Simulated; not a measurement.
# Pb2Te2, PBE0: a self-consistent calculation at fixed positions

Program: an electronic-structure code (development build), plane waves with its own PAW datasets. The cell is a crystal's, with a point defect. It was generated, and needn't be a real material.

## Input

Lengths are in Å, energies in eV and positions fractional. Keys for the starting density, mixing and convergence are left out.

```yaml
crystal:
  lattice:
    - [-3.044239, 6.115548, 3.047306]
    - [3.153642, 0.044501, 3.067707]
    - [3.185427, 3.12201, 0.012716]
  atoms:
    - { symbol: Pb, position: [0.004621, 0.011159, 0.97049] }
    - { symbol: Te, position: [0.49464, 0.474695, 0.086722] }
    - { symbol: Te, position: [0.250647, 0.744441, 0.47371] }
    - { symbol: Pb, position: [0.738915, 0.245871, 0.51542] }
kpoints:
  mp_grid: { grid: [2, 3, 3], shift: [0, 0, 0] }
magnetization:
  spin_polarized: false
scf:
  occupations: { method: fermi_dirac, width: 0.117 }
hamiltonian:
  pseudopotentials: { kind: paw }
  xc: pbe0
basis:
  ecutwfc: 420
```

## Result

The hybrid ran on the mesh above. Its free energy and density were then corrected to a 3×5×5 mesh, by adding the change that a PBE run showed between the two meshes.

- Free energy: -37780.5785 eV per cell, -9445.1446 eV per atom (its zero depends on the PAW datasets)
- Valence electrons: 60
- k-points at the start of the run: 10
- Spin: not polarised

Electrons near each atom are the smooth valence density's integral over a sphere (radii in Å: Pb 1.40, Te 1.40). The spheres may overlap, only waves up to 11 Å⁻¹ are summed, and the values aren't ionic charges.

| Atom | Electrons |
|---|---|
| Pb 1 | 12.02 |
| Te 2 | 14.14 |
| Te 3 | 14.12 |
| Pb 4 | 12.03 |

Long-wave Fourier components of the smooth valence density, as its integral over the cell times exp(-iG·r), in electrons:

| h k l | d, Å | Re | Im |
|---|---|---|---|
| 1 0 0 | 7.059 | -2.95 | -2.92 |
| 0 1 1 | 3.809 | 1.62 | 3.43 |
| 1 0 1 | 3.741 | -2.71 | 8.69 |
| 0 1 0 | 3.695 | -2.03 | -0.35 |
| 1 1 1 | 3.612 | -0.48 | -5.04 |
| 0 0 1 | 3.593 | -1.48 | -4.85 |
| 1 -1 0 | 3.545 | -0.07 | -0.93 |
| 2 0 0 | 3.529 | 0.05 | -0.92 |
| 1 -1 -1 | 3.141 | 33.9 | 1.98 |
| 2 0 1 | 3.078 | 33.2 | -1.63 |
| 1 1 0 | 3.056 | 34.0 | 2.10 |
| 1 0 -1 | 2.844 | 2.03 | -4.49 |
| 2 1 1 | 2.834 | -2.67 | 4.94 |
| 2 -1 0 | 2.817 | -0.71 | 2.83 |

This state isn't known to be the ground state.
